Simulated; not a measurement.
# Cs2FeF6Na, RPBE: a self-consistent calculation at fixed positions

Program: an electronic-structure code (development build), plane waves with its own PAW datasets. The cell is a slab in vacuum. It was generated, and needn't be a real material.

## Input

Lengths are in Å, energies in eV and positions fractional. Keys for the starting density, mixing and convergence are left out.

```yaml
crystal:
  lattice:
    - [5.907744, 0.0, 0.0]
    - [3.285395, 5.124784, 0.0]
    - [0.0, 0.0, 21.16424774]
  atoms:
    - { symbol: Cs, position: [0.334657, 0.289327, 0.40894938] }
    - { symbol: Cs, position: [0.961814, 0.965596, 0.53416409] }
    - { symbol: Fe, position: [0.323636, 0.320797, 0.5983793] }
    - { symbol: F, position: [0.269596, 0.847219, 0.4016207] }
    - { symbol: F, position: [0.474835, 0.423428, 0.54338744] }
    - { symbol: F, position: [0.008683, 0.434137, 0.54429101] }
    - { symbol: F, position: [0.872408, 0.76215, 0.41774266] }
    - { symbol: F, position: [0.827556, 0.272881, 0.40787517] }
    - { symbol: F, position: [0.480585, 0.996097, 0.53734642] }
    - { symbol: Na, position: [0.651678, 0.616163, 0.48869781] }
kpoints:
  mp_grid: { grid: [4, 4, 1], shift: [0.0, 0.5, 0.0] }
magnetization:
  spin_polarized: false
scf:
  occupations: { method: cold, width: 0.1552 }
  lower_state_search: "off"
hamiltonian:
  pseudopotentials: { kind: paw }
  xc: rpbe
efield:
  axis: 3
  dipole_correction: true
basis:
  ecutwfc: 420
```

## Result

- Free energy: -22196.5181 eV per cell, -2219.6518 eV per atom (its zero depends on the PAW datasets)
- Energy extrapolated to zero smearing: -22196.5591 eV per cell
- Valence electrons: 85
- k-points at the start of the run: 8
- Spin: not polarised

Electrons near each atom are the smooth valence density's integral over a sphere (radii in Å: Cs 1.40, Fe 1.40, F 0.96, Na 1.40). The spheres may overlap, only waves up to 11 Å⁻¹ are summed, and the values aren't ionic charges.

| Atom | Electrons |
|---|---|
| Cs 1 | 6.71 |
| Cs 2 | 6.73 |
| Fe 3 | 15.69 |
| F 4 | 6.50 |
| F 5 | 6.75 |
| F 6 | 6.68 |
| F 7 | 6.57 |
| F 8 | 6.53 |
| F 9 | 6.66 |
| Na 10 | 8.40 |

Long-wave Fourier components of the smooth valence density, as the integral over the cell of the density times exp(-iG·r), in electrons:

| h k l | d, Å | Re | Im |
|---|---|---|---|
| 0 0 1 | 21.164 | -75.6 | -0.42 |
| 0 0 2 | 10.582 | 50.9 | -0.63 |
| 0 0 3 | 7.055 | -20.2 | 3.89 |
| 0 0 4 | 5.291 | -6.38 | -8.92 |
| 1 1 0 | 5.259 | -9.98 | 7.32 |
| 0 1 0 | 5.125 | -9.29 | -11.7 |
| 1 1 1 | 5.104 | 1.19 | -12.1 |
| 1 1 -1 | 5.104 | 16.4 | 1.65 |
| 0 1 1 | 4.981 | 17.0 | 4.44 |
| 0 1 -1 | 4.981 | -0.11 | 13.7 |
| 1 0 0 | 4.973 | -7.48 | -7.67 |
| 1 0 1 | 4.842 | 13.7 | -0.53 |
| 1 0 -1 | 4.842 | -0.10 | 10.3 |
| 1 1 2 | 4.710 | 6.64 | 11.0 |

This state isn't known to be the ground state. Spin polarisation was switched off, and a magnetic state may lie much lower.
